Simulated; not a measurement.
# Mn8Lu4, PBEsol: a self-consistent calculation at fixed positions

Program: an electronic-structure code (development build), plane waves with its own PAW datasets. The cell is a known structure type with other elements put in, at an estimated volume. It was generated, and needn't be a real material.

## Input

Lengths are in Å, energies in eV and positions fractional. Keys for the starting density, mixing and convergence are left out.

```yaml
crystal:
  lattice:
    - [2.579329, 4.467526, 0.0]
    - [-2.579329, 4.467526, 0.0]
    - [0.0, 0.0, 8.471115]
  atoms:
    - { symbol: Mn, position: [0.827, 0.827, 0.25] }
    - { symbol: Mn, position: [0.173, 0.654, 0.75] }
    - { symbol: Mn, position: [0.346, 0.827, 0.25] }
    - { symbol: Mn, position: [0.173, 0.173, 0.75] }
    - { symbol: Mn, position: [0.827, 0.346, 0.25] }
    - { symbol: Mn, position: [0.654, 0.173, 0.75] }
    - { symbol: Mn, position: [0.0, 0.0, 0.0] }
    - { symbol: Mn, position: [0.0, 0.0, 0.5] }
    - { symbol: Lu, position: [0.3333, 0.3334, 0.435] }
    - { symbol: Lu, position: [0.6666, 0.6667, 0.935] }
    - { symbol: Lu, position: [0.3333, 0.3334, 0.065] }
    - { symbol: Lu, position: [0.6667, 0.6667, 0.565] }
kpoints:
  mp_grid: { grid: [4, 4, 2], shift: [0.0, 0.0, 0.0] }
magnetization:
  spin_polarized: false
scf:
  occupations: { method: fermi_dirac }
  lower_state_search: "off"
hamiltonian:
  pseudopotentials: { kind: paw }
  xc: pbesol
basis:
  ecutwfc: 420
```

## Result

- Free energy: -89395.0584 eV per cell, -7449.5882 eV per atom (its zero depends on the PAW datasets)
- Energy extrapolated to zero smearing: -89394.7698 eV per cell
- Valence electrons: 220
- k-points at the start of the run: 14
- Spin: not polarised

Electrons near each atom are the smooth valence density's integral over a sphere (radii in Å: Mn 1.40, Lu 1.40). The spheres may overlap, only waves up to 11 Å⁻¹ are summed, and the values aren't ionic charges.

| Atom | Electrons |
|---|---|
| Mn 1 | 14.64 |
| Mn 2 | 14.64 |
| Mn 3 | 14.64 |
| Mn 4 | 14.64 |
| Mn 5 | 14.64 |
| Mn 6 | 14.64 |
| Mn 7 | 14.58 |
| Mn 8 | 14.58 |
| Lu 9 | 23.05 |
| Lu 10 | 23.05 |
| Lu 11 | 23.05 |
| Lu 12 | 23.05 |

Long-wave Fourier components of the smooth valence density, as its integral over the cell times exp(-iG·r), in electrons:

| h k l | d, Å | Re | Im |
|---|---|---|---|
| 0 1 0 | 4.468 | -7.08 | 0.01 |
| 1 1 0 | 4.468 | -7.07 | 0.01 |
| 1 0 0 | 4.468 | -7.07 | -0.01 |
| 0 0 2 | 4.236 | 6.16 | 0.00 |
| 0 1 1 | 3.952 | -4.38 | 0.01 |
| 0 1 -1 | 3.952 | 4.38 | -0.01 |
| 1 1 1 | 3.952 | 4.39 | -0.01 |
| 1 1 -1 | 3.952 | -4.37 | 0.00 |
| 1 0 1 | 3.952 | -4.39 | -0.01 |
| 1 0 -1 | 3.952 | 4.37 | 0.00 |
| 0 1 2 | 3.074 | -10.4 | 0.01 |
| 0 1 -2 | 3.074 | -10.4 | 0.01 |
| 1 1 2 | 3.074 | -10.3 | 0.01 |
| 1 1 -2 | 3.074 | -10.4 | 0.00 |

This state isn't known to be the ground state.
